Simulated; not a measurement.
# Hg2La2Cs2Se6, r2SCAN: a self-consistent calculation at fixed positions

Program: an electronic-structure code (development build), plane waves with its own PAW datasets. The cell is a slab in vacuum. It was generated, and needn't be a real material.

## Input

Lengths are in Å, energies in eV and positions fractional. Keys for the starting density, mixing and convergence are left out.

```yaml
crystal:
  lattice:
    - [11.164422, 0.0, 0.0]
    - [-0.070663, 4.350945, 0.0]
    - [0.0, 0.0, 17.803048]
  atoms:
    - { symbol: Hg, position: [0.764706, 0.427061, 0.135409] }
    - { symbol: Hg, position: [0.251218, 0.417376, 0.04907] }
    - { symbol: La, position: [0.992463, 0.927421, 0.091729] }
    - { symbol: La, position: [0.501183, 0.92384, 0.091267] }
    - { symbol: Cs, position: [0.725356, 0.906857, 0.305678] }
    - { symbol: Cs, position: [0.237729, 0.414929, 0.295387] }
    - { symbol: Se, position: [0.970812, 0.461707, 0.201884] }
    - { symbol: Se, position: [0.46953, 0.876025, 0.405188] }
    - { symbol: Se, position: [0.055271, 0.958563, 0.405099] }
    - { symbol: Se, position: [0.54608, 0.483731, 0.191408] }
    - { symbol: Se, position: [0.763234, 0.870994, 0.030568] }
    - { symbol: Se, position: [0.234938, 0.864162, 0.129818] }
kpoints:
  mp_grid: { grid: [2, 4, 1], shift: [0.0, 0.5, 0.0] }
magnetization:
  spin_polarized: false
scf:
  occupations: { method: fermi_dirac }
  lower_state_search: "off"
hamiltonian:
  pseudopotentials: { kind: paw }
  xc: r2scan
basis:
  ecutwfc: 500
```

## Result

- Free energy: -84432.9699 eV per cell, -7036.0808 eV per atom (its zero depends on the PAW datasets)
- Energy extrapolated to zero smearing: -84432.7383 eV per cell
- Valence electrons: 176
- k-points at the start of the run: 4
- Spin: not polarised

Electrons near each atom are the smooth valence density's integral over a sphere (radii in Å: Hg 1.40, La 1.40, Cs 1.40, Se 1.40). The spheres may overlap, only waves up to 11 Å⁻¹ are summed, and the values aren't ionic charges.

| Atom | Electrons |
|---|---|
| Hg 1 | 18.66 |
| Hg 2 | 18.68 |
| La 3 | 8.23 |
| La 4 | 8.18 |
| Cs 5 | 6.69 |
| Cs 6 | 6.69 |
| Se 7 | 15.06 |
| Se 8 | 14.67 |
| Se 9 | 14.67 |
| Se 10 | 15.15 |
| Se 11 | 15.07 |
| Se 12 | 15.26 |

Long-wave Fourier components of the smooth valence density, as its integral over the cell times exp(-iG·r), in electrons:

| h k l | d, Å | Re | Im |
|---|---|---|---|
| 0 0 1 | 17.803 | 54.4 | -111 |
| 1 0 0 | 11.163 | 3.48 | -0.83 |
| 1 0 1 | 9.457 | 5.57 | 5.67 |
| 1 0 -1 | 9.457 | 0.85 | 10.4 |
| 0 0 2 | 8.902 | 8.98 | -49.2 |
| 1 0 2 | 6.960 | 9.00 | -13.3 |
| 1 0 -2 | 6.960 | -10.4 | -6.89 |
| 0 0 3 | 5.934 | -13.1 | -61.9 |
| 2 0 0 | 5.582 | -9.76 | -5.50 |
| 2 0 1 | 5.326 | -51.9 | 2.49 |
| 2 0 -1 | 5.326 | -40.2 | 9.66 |
| 1 0 3 | 5.240 | -15.6 | -7.89 |
| 1 0 -3 | 5.240 | 13.7 | -9.09 |
| 2 0 2 | 4.729 | -14.8 | 35.9 |

This state isn't known to be the ground state.
